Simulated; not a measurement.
# K2Cl10, PBE: a self-consistent calculation at fixed positions

Program: an electronic-structure code (development build), plane waves with its own PAW datasets. The cell is a slab in vacuum. It was generated, and needn't be a real material.

## Input

Lengths are in Å, energies in eV and positions fractional. Keys for the starting density, mixing and convergence are left out.

```yaml
crystal:
  lattice:
    - [8.252144, 0.0, 0.0]
    - [-0.142636, -5.572695, 0.0]
    - [0.0, 0.0, 17.195841]
  atoms:
    - { symbol: K, position: [0.078278, 0.562479, 0.024197] }
    - { symbol: K, position: [0.952786, 0.552679, 0.302056] }
    - { symbol: Cl, position: [0.738327, 0.452764, 0.119908] }
    - { symbol: Cl, position: [0.313806, 0.405289, 0.391691] }
    - { symbol: Cl, position: [0.493951, 0.037464, 0.310429] }
    - { symbol: Cl, position: [0.949801, 0.134138, 0.153452] }
    - { symbol: Cl, position: [0.606206, 0.792154, 0.241852] }
    - { symbol: Cl, position: [0.530472, 0.084001, 0.033461] }
    - { symbol: Cl, position: [0.449858, 0.754892, 0.516741] }
    - { symbol: Cl, position: [0.107601, 0.120127, 0.420722] }
    - { symbol: Cl, position: [0.927927, 0.83135, 0.454731] }
    - { symbol: Cl, position: [0.12882, 0.846381, 0.187555] }
kpoints:
  mp_grid: { grid: [3, 3, 1], shift: [0.0, 0.5, 0.0] }
magnetization:
  spin_polarized: false
scf:
  occupations: { method: fermi_dirac }
  lower_state_search: "off"
hamiltonian:
  pseudopotentials: { kind: paw }
  xc: pbe
basis:
  ecutwfc: 420
```

## Result

- Free energy: -13875.1639 eV per cell, -1156.2637 eV per atom (its zero depends on the PAW datasets)
- Energy extrapolated to zero smearing: -13874.9387 eV per cell
- Valence electrons: 88
- k-points at the start of the run: 5
- Spin: not polarised

Electrons near each atom are the smooth valence density's integral over a sphere (radii in Å: K 1.40, Cl 1.28). The spheres may overlap, only waves up to 11 Å⁻¹ are summed, and the values aren't ionic charges.

| Atom | Electrons |
|---|---|
| K 1 | 7.76 |
| K 2 | 7.81 |
| Cl 3 | 6.01 |
| Cl 4 | 6.02 |
| Cl 5 | 6.15 |
| Cl 6 | 6.04 |
| Cl 7 | 6.18 |
| Cl 8 | 5.99 |
| Cl 9 | 5.90 |
| Cl 10 | 6.08 |
| Cl 11 | 6.10 |
| Cl 12 | 6.12 |

Long-wave Fourier components of the smooth valence density, as its integral over the cell times exp(-iG·r), in electrons:

| h k l | d, Å | Re | Im |
|---|---|---|---|
| 0 0 1 | 17.196 | -3.07 | -49.7 |
| 0 0 2 | 8.598 | 6.43 | 0.08 |
| 1 0 0 | 8.249 | 8.66 | -1.67 |
| 1 0 1 | 7.438 | 5.61 | 0.66 |
| 1 0 -1 | 7.438 | 0.35 | 16.1 |
| 1 0 2 | 5.953 | 9.65 | -8.17 |
| 1 0 -2 | 5.953 | -9.75 | -6.29 |
| 0 0 3 | 5.732 | -0.23 | -11.7 |
| 0 1 0 | 5.573 | 2.67 | 8.75 |
| 0 1 1 | 5.301 | -1.73 | -8.81 |
| 0 1 -1 | 5.301 | -7.56 | -4.27 |
| 1 0 3 | 4.707 | -9.61 | -13.5 |
| 1 0 -3 | 4.707 | -0.90 | 4.85 |
| 0 1 2 | 4.676 | 0.27 | -1.78 |

This state isn't known to be the ground state.
